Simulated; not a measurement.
# C6H6Y2, a composed functional: a self-consistent calculation at fixed positions

Program: an electronic-structure code (development build), plane waves with its own PAW datasets. The cell is a known structure type with other elements put in, then strained and with its atoms displaced. It was generated, and needn't be a real material.

## Input

Lengths are in Å, energies in eV and positions fractional. Keys for the starting density, mixing and convergence are left out.

```yaml
crystal:
  lattice:
    - [6.337971, -0.045387, 0.106607]
    - [-3.208292, 5.570517, -0.142315]
    - [0.060344, -0.058179, 3.541339]
  atoms:
    - { symbol: C, position: [0.392518, 0.310004, 0.244437] }
    - { symbol: C, position: [0.094867, 0.40724, 0.74403] }
    - { symbol: C, position: [0.687597, 0.094394, 0.251054] }
    - { symbol: C, position: [0.60534, 0.693645, 0.759816] }
    - { symbol: C, position: [0.926302, 0.619835, 0.249051] }
    - { symbol: C, position: [0.308279, 0.921006, 0.732132] }
    - { symbol: H, position: [0.247248, 0.134108, 0.253256] }
    - { symbol: H, position: [0.114358, 0.245603, 0.740582] }
    - { symbol: H, position: [0.859767, 0.126879, 0.231721] }
    - { symbol: H, position: [0.733863, 0.855357, 0.759126] }
    - { symbol: H, position: [0.883326, 0.747769, 0.26787] }
    - { symbol: H, position: [0.142077, 0.879437, 0.740311] }
    - { symbol: "Y", position: [0.344386, 0.674226, 0.252171] }
    - { symbol: "Y", position: [0.658457, 0.326705, 0.739568] }
kpoints:
  mp_grid: { grid: [4, 3, 5], shift: [0.0, 0.0, 0.0] }
magnetization:
  spin_polarized: false
scf:
  occupations: { method: fermi_dirac }
  lower_state_search: "off"
hamiltonian:
  pseudopotentials: { kind: paw }
  xc: { exchange: r2scan, correlation: pbe }
basis:
  ecutwfc: 500
```

## Result

- Free energy: -9304.7188 eV per cell, -664.6228 eV per atom (its zero depends on the PAW datasets)
- Energy extrapolated to zero smearing: -9304.6006 eV per cell
- Valence electrons: 52
- k-points at the start of the run: 31
- Spin: not polarised

Electrons near each atom are the smooth valence density's integral over a sphere (radii in Å: C 1.06, H 0.66, Y 1.40). The spheres may overlap, only waves up to 11 Å⁻¹ are summed, and the values aren't ionic charges.

| Atom | Electrons |
|---|---|
| C 1 | 3.75 |
| C 2 | 3.66 |
| C 3 | 3.83 |
| C 4 | 3.88 |
| C 5 | 3.76 |
| C 6 | 3.86 |
| H 7 | 0.95 |
| H 8 | 0.86 |
| H 9 | 1.00 |
| H 10 | 1.09 |
| H 11 | 1.02 |
| H 12 | 1.09 |
| Y 13 | 9.23 |
| Y 14 | 9.19 |

Long-wave Fourier components of the smooth valence density, as its integral over the cell times exp(-iG·r), in electrons:

| h k l | d, Å | Re | Im |
|---|---|---|---|
| 0 1 0 | 5.545 | -7.54 | 0.25 |
| 1 -1 0 | 5.533 | -8.17 | -0.20 |
| 1 0 0 | 5.469 | -9.18 | -0.39 |
| 0 0 1 | 3.538 | -0.71 | -0.04 |
| 1 -2 0 | 3.212 | 5.18 | -0.74 |
| 1 1 0 | 3.174 | 5.15 | 0.44 |
| 2 -1 0 | 3.167 | 5.05 | -0.51 |
| 1 -1 1 | 3.044 | 5.48 | 0.59 |
| 0 1 -1 | 3.027 | -4.85 | 0.25 |
| 1 0 1 | 2.989 | -4.35 | 0.05 |
| 1 0 -1 | 2.953 | 4.29 | 0.37 |
| 0 1 1 | 2.940 | 4.55 | 0.10 |
| 1 -1 -1 | 2.921 | -3.90 | 0.42 |
| 0 2 0 | 2.773 | -6.96 | -0.38 |

This state isn't known to be the ground state.
